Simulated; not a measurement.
# Cr4Re2C4, a composed functional: a self-consistent calculation at fixed positions

Program: an electronic-structure code (development build), plane waves with its own PAW datasets. The cell is a slab in vacuum. It was generated, and needn't be a real material.

## Input

Lengths are in Å, energies in eV and positions fractional. Keys for the starting density, mixing and convergence are left out.

```yaml
crystal:
  lattice:
    - [2.869784, 0.0, 0.0]
    - [-0.012102, -7.045157, 0.0]
    - [0.0, 0.0, 14.413754]
  atoms:
    - { symbol: Cr, position: [0.522507, 0.931949, 0.202207] }
    - { symbol: Cr, position: [0.073161, 0.443732, 0.061785] }
    - { symbol: Cr, position: [0.066123, 0.059848, 0.059895] }
    - { symbol: Cr, position: [0.563601, 0.557261, 0.204883] }
    - { symbol: Re, position: [0.564852, 0.738591, 0.0255] }
    - { symbol: Re, position: [0.053211, 0.245908, 0.237648] }
    - { symbol: C, position: [0.011239, 0.75785, 0.131776] }
    - { symbol: C, position: [0.50687, 0.24958, 0.12867] }
    - { symbol: C, position: [0.050747, 0.01647, 0.306253] }
    - { symbol: C, position: [0.076797, 0.510681, 0.293786] }
kpoints:
  mp_grid: { grid: [6, 3, 1], shift: [0.5, 0.5, 0.0] }
magnetization:
  spin_polarized: false
scf:
  occupations: { method: fermi_dirac }
  lower_state_search: "off"
hamiltonian:
  pseudopotentials: { kind: paw }
  xc: { exchange: { rpbe: 0.61, slater: 0.39 }, correlation: pbe }
basis:
  ecutwfc: 420
```

## Result

- Free energy: -35853.4572 eV per cell, -3585.3457 eV per atom (its zero depends on the PAW datasets)
- Energy extrapolated to zero smearing: -35853.2926 eV per cell
- Valence electrons: 102
- k-points at the start of the run: 9
- Spin: not polarised

Electrons near each atom are the smooth valence density's integral over a sphere (radii in Å: Cr 1.40, Re 1.40, C 1.06). The spheres may overlap, only waves up to 11 Å⁻¹ are summed, and the values aren't ionic charges.

| Atom | Electrons |
|---|---|
| Cr 1 | 13.86 |
| Cr 2 | 13.62 |
| Cr 3 | 13.50 |
| Cr 4 | 14.15 |
| Re 5 | 13.80 |
| Re 6 | 14.37 |
| C 7 | 3.92 |
| C 8 | 3.89 |
| C 9 | 3.66 |
| C 10 | 3.71 |

Long-wave Fourier components of the smooth valence density, as its integral over the cell times exp(-iG·r), in electrons:

| h k l | d, Å | Re | Im |
|---|---|---|---|
| 0 0 1 | 14.414 | 51.6 | -66.4 |
| 0 0 2 | 7.207 | -9.70 | -41.2 |
| 0 1 0 | 7.045 | -0.89 | 0.56 |
| 0 1 1 | 6.330 | -5.90 | 6.45 |
| 0 1 -1 | 6.330 | 3.93 | 5.81 |
| 0 1 2 | 5.038 | 0.90 | 9.73 |
| 0 1 -2 | 5.038 | -1.38 | 8.59 |
| 0 0 3 | 4.805 | -0.60 | -0.96 |
| 0 1 3 | 3.969 | 2.14 | 1.47 |
| 0 1 -3 | 3.969 | -2.75 | 2.30 |
| 0 0 4 | 3.603 | 22.2 | -9.03 |
| 0 2 0 | 3.523 | 11.0 | -1.85 |
| 0 2 1 | 3.422 | 2.82 | -10.5 |
| 0 2 -1 | 3.422 | 3.90 | 8.86 |

This state isn't known to be the ground state.
